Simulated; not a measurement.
# Se6Zr2S, a composed functional: a self-consistent calculation at fixed positions

Program: an electronic-structure code (development build), plane waves with its own PAW datasets. The cell is a crystal's, with a point defect. It was generated, and needn't be a real material.

## Input

Lengths are in Å, energies in eV and positions fractional. Keys for the starting density, mixing and convergence are left out.

```yaml
crystal:
  lattice:
    - [5.85306, -0.152849, -0.014685]
    - [-0.105897, 3.930744, -0.093235]
    - [-1.355297, -0.198151, 9.775258]
  atoms:
    - { symbol: Se, position: [0.765481, 0.240622, 0.560989] }
    - { symbol: Se, position: [0.244786, 0.732048, 0.453641] }
    - { symbol: Zr, position: [0.290794, 0.257941, 0.65436] }
    - { symbol: Zr, position: [0.709813, 0.751211, 0.345154] }
    - { symbol: Se, position: [0.448733, 0.243671, 0.183626] }
    - { symbol: Se, position: [0.555227, 0.723356, 0.833282] }
    - { symbol: Se, position: [0.869015, 0.25299, 0.159113] }
    - { symbol: Se, position: [0.128698, 0.738778, 0.835488] }
    - { symbol: S, position: [0.8348, 0.297855, 0.844143] }
kpoints:
  mp_grid: { grid: [3, 5, 2], shift: [0.0, 0.5, 0.0] }
magnetization:
  spin_polarized: false
scf:
  occupations: { method: fermi_dirac }
  lower_state_search: "off"
hamiltonian:
  pseudopotentials: { kind: paw }
  xc:
    exchange: { pbe: { weight: 1.0, kappa: 1.278, mu: 0.2424 } }
    correlation: lda
basis:
  ecutwfc: 420
```

## Result

- Free energy: -42575.0651 eV per cell, -4730.5628 eV per atom (its zero depends on the PAW datasets)
- Energy extrapolated to zero smearing: -42575.0152 eV per cell
- Valence electrons: 126
- k-points at the start of the run: 16
- Spin: not polarised

Electrons near each atom are the smooth valence density's integral over a sphere (radii in Å: Se 1.40, Zr 1.40, S 1.32). The spheres may overlap, only waves up to 11 Å⁻¹ are summed, and the values aren't ionic charges.

| Atom | Electrons |
|---|---|
| Se 1 | 15.08 |
| Se 2 | 15.10 |
| Zr 3 | 9.81 |
| Zr 4 | 9.75 |
| Se 5 | 14.97 |
| Se 6 | 15.09 |
| Se 7 | 14.92 |
| Se 8 | 15.09 |
| S 9 | 5.30 |

Long-wave Fourier components of the smooth valence density, as its integral over the cell times exp(-iG·r), in electrons:

| h k l | d, Å | Re | Im |
|---|---|---|---|
| 0 0 1 | 9.764 | -8.29 | 5.39 |
| 1 0 0 | 5.788 | -7.88 | 4.56 |
| 1 0 -1 | 5.320 | -10.9 | 0.30 |
| 0 0 2 | 4.882 | -14.7 | 3.29 |
| 1 0 1 | 4.696 | 10.7 | 6.56 |
| 1 0 -2 | 4.023 | -0.56 | -1.38 |
| 0 1 0 | 3.923 | -4.85 | -3.71 |
| 0 1 -1 | 3.702 | 18.5 | 1.92 |
| 0 1 1 | 3.582 | -20.6 | -4.59 |
| 1 0 2 | 3.496 | 16.8 | -2.09 |
| 1 -1 0 | 3.341 | -22.2 | 3.15 |
| 0 0 3 | 3.255 | -47.3 | 4.78 |
| 1 -1 -1 | 3.201 | 12.5 | 0.19 |
| 1 1 0 | 3.162 | 22.4 | -0.54 |

This state isn't known to be the ground state.
